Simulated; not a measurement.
# O8Al4Nd2, PBE: a self-consistent calculation at fixed positions

Program: an electronic-structure code (development build), plane waves with its own PAW datasets. The cell is a known structure type with other elements put in, then strained and with its atoms displaced. It was generated, and needn't be a real material.

## Input

Lengths are in Å, energies in eV and positions fractional. Keys for the starting density, mixing and convergence are left out.

```yaml
crystal:
  lattice:
    - [5.546355, 0.114444, 0.077448]
    - [0.077505, 3.713437, -0.069803]
    - [-1.290997, -0.156962, 6.838793]
  atoms:
    - { symbol: O, position: [0.637202, 0.241325, 0.072843] }
    - { symbol: O, position: [0.352246, 0.749241, 0.926579] }
    - { symbol: O, position: [0.140567, 0.237435, 0.075559] }
    - { symbol: O, position: [0.870911, 0.756499, 0.927404] }
    - { symbol: Al, position: [0.340433, 0.257221, 0.887516] }
    - { symbol: Al, position: [0.653924, 0.741544, 0.104678] }
    - { symbol: Nd, position: [0.736087, 0.258509, 0.435047] }
    - { symbol: Nd, position: [0.277167, 0.747304, 0.569242] }
    - { symbol: O, position: [0.544257, 0.250386, 0.698728] }
    - { symbol: O, position: [0.447197, 0.743105, 0.301728] }
    - { symbol: O, position: [0.06917, 0.240627, 0.690871] }
    - { symbol: O, position: [0.943459, 0.748896, 0.308399] }
    - { symbol: Al, position: [0.84019, 0.264224, 0.870596] }
    - { symbol: Al, position: [0.155178, 0.752961, 0.128553] }
kpoints:
  mp_grid: { grid: [4, 5, 3], shift: [0.0, 0.0, 0.5] }
magnetization:
  spin_polarized: false
scf:
  occupations: { method: fermi_dirac }
  lower_state_search: "off"
hamiltonian:
  pseudopotentials: { kind: paw }
  xc: pbe
basis:
  ecutwfc: 420
```

## Result

- Free energy: -21367.1528 eV per cell, -1526.2252 eV per atom (its zero depends on the PAW datasets)
- Energy extrapolated to zero smearing: -21366.6698 eV per cell
- Valence electrons: 88
- k-points at the start of the run: 31
- Spin: not polarised

Electrons near each atom are the smooth valence density's integral over a sphere (radii in Å: O 0.95, Al 1.40, Nd 1.40). The spheres may overlap, only waves up to 11 Å⁻¹ are summed, and the values aren't ionic charges.

| Atom | Electrons |
|---|---|
| O 1 | 5.95 |
| O 2 | 5.97 |
| O 3 | 5.93 |
| O 4 | 5.93 |
| Al 5 | 4.48 |
| Al 6 | 4.17 |
| Nd 7 | 11.86 |
| Nd 8 | 11.91 |
| O 9 | 5.86 |
| O 10 | 5.85 |
| O 11 | 5.85 |
| O 12 | 5.83 |
| Al 13 | 3.84 |
| Al 14 | 4.19 |

Long-wave Fourier components of the smooth valence density, as its integral over the cell times exp(-iG·r), in electrons:

| h k l | d, Å | Re | Im |
|---|---|---|---|
| 0 0 1 | 6.852 | -2.73 | 0.29 |
| 1 0 0 | 5.462 | -2.72 | -1.11 |
| 1 0 -1 | 4.678 | -6.43 | 0.10 |
| 1 0 1 | 3.955 | 9.83 | -0.76 |
| 0 1 0 | 3.709 | 0.11 | 0.06 |
| 0 0 2 | 3.426 | 7.33 | -0.39 |
| 0 1 -1 | 3.316 | -4.02 | -0.20 |
| 0 1 1 | 3.211 | 6.07 | 0.43 |
| 1 0 -2 | 3.155 | 10.5 | -0.14 |
| 1 1 0 | 3.118 | 13.9 | -0.16 |
| 1 -1 0 | 3.021 | -12.0 | -0.44 |
| 1 1 -1 | 2.988 | -11.4 | 1.24 |
| 1 -1 -1 | 2.831 | 10.8 | -0.85 |
| 2 0 0 | 2.731 | -1.79 | 0.77 |

This state isn't known to be the ground state.
